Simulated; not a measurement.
# Cs4Cl12Re2, r2SCAN: a self-consistent calculation at fixed positions

Program: an electronic-structure code (development build), plane waves with its own PAW datasets. The cell is strained, with displaced atoms. It was generated, and needn't be a real material.

## Input

Lengths are in Å, energies in eV and positions fractional. Keys for the starting density, mixing and convergence are left out.

```yaml
crystal:
  lattice:
    - [-5.061075, 10.035816, 5.038315]
    - [5.11836, 0.005519, 5.084561]
    - [5.135832, 5.061263, -0.011953]
  atoms:
    - { symbol: Cs, position: [0.129869, 0.385031, 0.246651] }
    - { symbol: Cs, position: [0.624418, 0.876773, 0.240336] }
    - { symbol: Cs, position: [0.366855, 0.121266, 0.74609] }
    - { symbol: Cs, position: [0.868286, 0.61269, 0.756354] }
    - { symbol: Cl, position: [0.390032, 0.621818, 0.224372] }
    - { symbol: Cl, position: [0.889313, 0.110362, 0.228302] }
    - { symbol: Cl, position: [0.102576, 0.890617, 0.237159] }
    - { symbol: Cl, position: [0.613829, 0.376416, 0.223224] }
    - { symbol: Cl, position: [0.113668, 0.874502, 0.798778] }
    - { symbol: Cl, position: [0.618762, 0.374685, 0.775198] }
    - { symbol: Cl, position: [0.377584, 0.623837, 0.756411] }
    - { symbol: Cl, position: [0.884835, 0.111247, 0.759376] }
    - { symbol: Cl, position: [0.121901, 0.34451, 0.774578] }
    - { symbol: Cl, position: [0.618726, 0.836979, 0.776624] }
    - { symbol: Cl, position: [0.380759, 0.164512, 0.224442] }
    - { symbol: Cl, position: [0.890478, 0.673388, 0.21287] }
    - { symbol: Re, position: [0.001871, 0.997986, 0.998913] }
    - { symbol: Re, position: [0.500389, 0.509864, 0.974554] }
kpoints:
  mp_grid: { grid: [2, 3, 3], shift: [0.0, 0.5, 0.5] }
magnetization:
  spin_polarized: false
scf:
  occupations: { method: fermi_dirac, width: 0.0207 }
  lower_state_search: "off"
hamiltonian:
  pseudopotentials: { kind: paw }
  xc: r2scan
basis:
  ecutwfc: 500
```

## Result

- Free energy: -57533.6204 eV per cell, -3196.3122 eV per atom (its zero depends on the PAW datasets)
- Energy extrapolated to zero smearing: -57533.5900 eV per cell
- Valence electrons: 150
- k-points at the start of the run: 10
- Spin: not polarised

Electrons near each atom are the smooth valence density's integral over a sphere (radii in Å: Cs 1.40, Cl 1.28, Re 1.40). The spheres may overlap, only waves up to 11 Å⁻¹ are summed, and the values aren't ionic charges.

| Atom | Electrons |
|---|---|
| Cs 1 | 6.69 |
| Cs 2 | 6.69 |
| Cs 3 | 6.69 |
| Cs 4 | 6.69 |
| Cl 5 | 6.26 |
| Cl 6 | 6.30 |
| Cl 7 | 6.36 |
| Cl 8 | 6.26 |
| Cl 9 | 6.36 |
| Cl 10 | 6.29 |
| Cl 11 | 6.27 |
| Cl 12 | 6.26 |
| Cl 13 | 6.28 |
| Cl 14 | 6.31 |
| Cl 15 | 6.27 |
| Cl 16 | 6.37 |
| Re 17 | 13.97 |
| Re 18 | 13.68 |

Long-wave Fourier components of the smooth valence density, as the integral over the cell of the density times exp(-iG·r), in electrons:

| h k l | d, Å | Re | Im |
|---|---|---|---|
| 1 0 0 | 11.652 | 0.63 | -0.45 |
| 0 1 1 | 6.169 | 0.29 | -0.82 |
| 0 1 0 | 6.135 | 0.52 | 1.43 |
| 1 0 1 | 6.114 | 0.71 | -1.60 |
| 0 0 1 | 5.889 | 36.0 | 1.95 |
| 1 1 1 | 5.870 | 34.7 | 1.22 |
| 1 -1 0 | 5.862 | 34.3 | 0.54 |
| 2 0 0 | 5.826 | 32.3 | -0.33 |
| 1 -1 -1 | 5.113 | 23.0 | -1.43 |
| 1 1 0 | 5.079 | 23.2 | 0.64 |
| 2 0 1 | 5.038 | 22.6 | -3.92 |
| 1 0 -1 | 4.680 | 0.83 | 2.19 |
| 2 -1 0 | 4.644 | 1.93 | -1.66 |
| 2 1 1 | 4.637 | 1.14 | -1.21 |

This state isn't known to be the ground state.
